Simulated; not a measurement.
# CrTaSr2O6, r2SCAN: a self-consistent calculation at fixed positions

Program: an electronic-structure code (development build), plane waves with its own PAW datasets. The cell is a known structure type with other elements put in, at an estimated volume. It was generated, and needn't be a real material.

## Input

Lengths are in Å, energies in eV and positions fractional. Keys for the starting density, mixing and convergence are left out.

```yaml
crystal:
  lattice:
    - [0.0, 3.97452252, 3.97452252]
    - [3.97452252, 0.0, 3.97452252]
    - [3.97452252, 3.97452252, 0.0]
  atoms:
    - { symbol: Cr, position: [0.0, 0.0, 0.0], spin: 3.0 }
    - { symbol: Ta, position: [0.5, 0.5, 0.5] }
    - { symbol: Sr, position: [0.25, 0.25, 0.25] }
    - { symbol: Sr, position: [0.75, 0.75, 0.75] }
    - { symbol: O, position: [0.750344537, 0.249655463, 0.249655463] }
    - { symbol: O, position: [0.249655463, 0.750344537, 0.750344537] }
    - { symbol: O, position: [0.249655463, 0.750344537, 0.249655463] }
    - { symbol: O, position: [0.750344537, 0.249655463, 0.750344537] }
    - { symbol: O, position: [0.249655463, 0.249655463, 0.750344537] }
    - { symbol: O, position: [0.750344537, 0.750344537, 0.249655463] }
kpoints:
  mp_grid: { grid: [4, 4, 4], shift: [0.0, 0.0, 0.0] }
magnetization:
  spin_polarized: true
scf:
  occupations: { method: fermi_dirac, width: 0.0457 }
hamiltonian:
  pseudopotentials: { kind: paw }
  xc: r2scan
basis:
  ecutwfc: 500
```

## Result

- Free energy: -23864.6730 eV per cell, -2386.4673 eV per atom (its zero depends on the PAW datasets)
- Energy extrapolated to zero smearing: -23864.6730 eV per cell
- Valence electrons: 83
- k-points at the start of the run: 8
- Spin: collinear
- Total spin moment of the cell: about 3.0 μB

Electrons near each atom are the smooth valence density's integral over a sphere (radii in Å: Cr 1.40, Ta 1.40, Sr 1.40, O 0.95). The spheres may overlap, only waves up to 11 Å⁻¹ are summed, and the values aren't ionic charges. The spin moments are the program's own, from other spheres that don't overlap.

| Atom | Electrons | Spin moment, μB |
|---|---|---|
| Cr 1 | 14.03 | 2.37 |
| Ta 2 | 11.90 | 0.02 |
| Sr 3 | 8.01 | 0.00 |
| Sr 4 | 8.01 | 0.00 |
| O 5 | 5.79 | 0.02 |
| O 6 | 5.79 | 0.02 |
| O 7 | 5.79 | 0.02 |
| O 8 | 5.79 | 0.02 |
| O 9 | 5.79 | 0.02 |
| O 10 | 5.79 | 0.02 |

Long-wave Fourier components of the smooth valence density, as its integral over the cell times exp(-iG·r), in electrons:

| h k l | d, Å | Re | Im |
|---|---|---|---|
| 0 0 1 | 4.589 | 2.26 | 0.00 |
| 0 1 0 | 4.589 | 2.26 | 0.00 |
| 1 0 0 | 4.589 | 2.26 | 0.00 |
| 1 1 1 | 4.589 | 2.26 | 0.00 |
| 0 1 1 | 3.974 | 17.2 | 0.00 |
| 1 0 1 | 3.974 | 17.2 | 0.00 |
| 1 1 0 | 3.974 | 17.2 | 0.00 |
| 0 1 -1 | 2.810 | 14.6 | 0.00 |
| 1 0 -1 | 2.810 | 14.6 | 0.00 |
| 1 1 2 | 2.810 | 14.6 | 0.00 |
| 1 2 1 | 2.810 | 14.6 | 0.00 |
| 1 -1 0 | 2.810 | 14.6 | 0.00 |
| 2 1 1 | 2.810 | 14.6 | 0.00 |
| 0 1 2 | 2.397 | 3.07 | 0.00 |

This state isn't known to be the ground state.
